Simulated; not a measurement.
# Ge4LiFe6, a composed functional: a self-consistent calculation at fixed positions

Program: an electronic-structure code (development build), plane waves with its own PAW datasets. The cell is strained, with displaced atoms. It was generated, and needn't be a real material.

## Input

Lengths are in Å, energies in eV and positions fractional. Keys for the starting density, mixing and convergence are left out.

```yaml
crystal:
  lattice:
    - [4.941514, -0.000158, 0.000931]
    - [-2.470894, 4.274686, -0.005448]
    - [0.001301, -2.857208, 6.435241]
  atoms:
    - { symbol: Ge, position: [0.336513, 0.656474, 0.9962] }
    - { symbol: Ge, position: [0.654911, 0.324645, 0.006897] }
    - { symbol: Li, position: [0.994371, 0.009637, 0.993774] }
    - { symbol: Fe, position: [0.598958, 0.708398, 0.301172] }
    - { symbol: Fe, position: [0.600947, 0.220869, 0.308868] }
    - { symbol: Fe, position: [0.099176, 0.718704, 0.314756] }
    - { symbol: Fe, position: [0.397897, 0.290063, 0.693275] }
    - { symbol: Fe, position: [0.896599, 0.311175, 0.686743] }
    - { symbol: Fe, position: [0.395587, 0.79904, 0.684187] }
    - { symbol: Ge, position: [0.118008, 0.270196, 0.374048] }
    - { symbol: Ge, position: [0.864595, 0.757463, 0.632991] }
kpoints:
  mp_grid: { grid: [4, 5, 3], shift: [0.0, 0.5, 0.5] }
magnetization:
  spin_polarized: false
scf:
  occupations: { method: methfessel_paxton, width: 0.0237 }
  lower_state_search: "off"
hamiltonian:
  pseudopotentials: { kind: paw }
  xc: { exchange: { rpw86: 0.63, slater: 0.37 }, correlation: lyp }
basis:
  ecutwfc: 420
```

## Result

- Free energy: -44076.1819 eV per cell, -4006.9256 eV per atom (its zero depends on the PAW datasets)
- Energy extrapolated to zero smearing: -44076.1819 eV per cell
- Valence electrons: 155
- k-points at the start of the run: 31
- Spin: not polarised

Electrons near each atom are the smooth valence density's integral over a sphere (radii in Å: Ge 1.40, Li 1.40, Fe 1.40). The spheres may overlap, only waves up to 11 Å⁻¹ are summed, and the values aren't ionic charges.

| Atom | Electrons |
|---|---|
| Ge 1 | 13.33 |
| Ge 2 | 13.38 |
| Li 3 | 2.95 |
| Fe 4 | 16.21 |
| Fe 5 | 16.22 |
| Fe 6 | 16.17 |
| Fe 7 | 16.19 |
| Fe 8 | 16.17 |
| Fe 9 | 16.20 |
| Ge 10 | 13.48 |
| Ge 11 | 13.49 |

Long-wave Fourier components of the smooth valence density, as its integral over the cell times exp(-iG·r), in electrons:

| h k l | d, Å | Re | Im |
|---|---|---|---|
| 0 0 1 | 6.432 | -22.1 | -0.12 |
| 1 0 0 | 4.176 | -15.6 | 0.46 |
| 1 -1 0 | 4.176 | -13.9 | -0.96 |
| 0 1 -1 | 4.176 | -12.7 | -1.77 |
| 1 -1 1 | 3.913 | -12.1 | -0.26 |
| 1 0 -1 | 3.912 | -17.5 | -0.17 |
| 0 1 0 | 3.905 | -17.6 | -0.44 |
| 0 0 2 | 3.216 | -31.4 | -1.43 |
| 0 1 -2 | 3.203 | -7.03 | -0.31 |
| 1 0 1 | 3.199 | -8.82 | 0.36 |
| 1 -1 -1 | 3.199 | -5.35 | 0.64 |
| 1 -1 2 | 2.868 | -0.58 | 3.28 |
| 1 0 -2 | 2.867 | -1.15 | -3.82 |
| 0 1 1 | 2.861 | 0.92 | 0.12 |

This state isn't known to be the ground state.
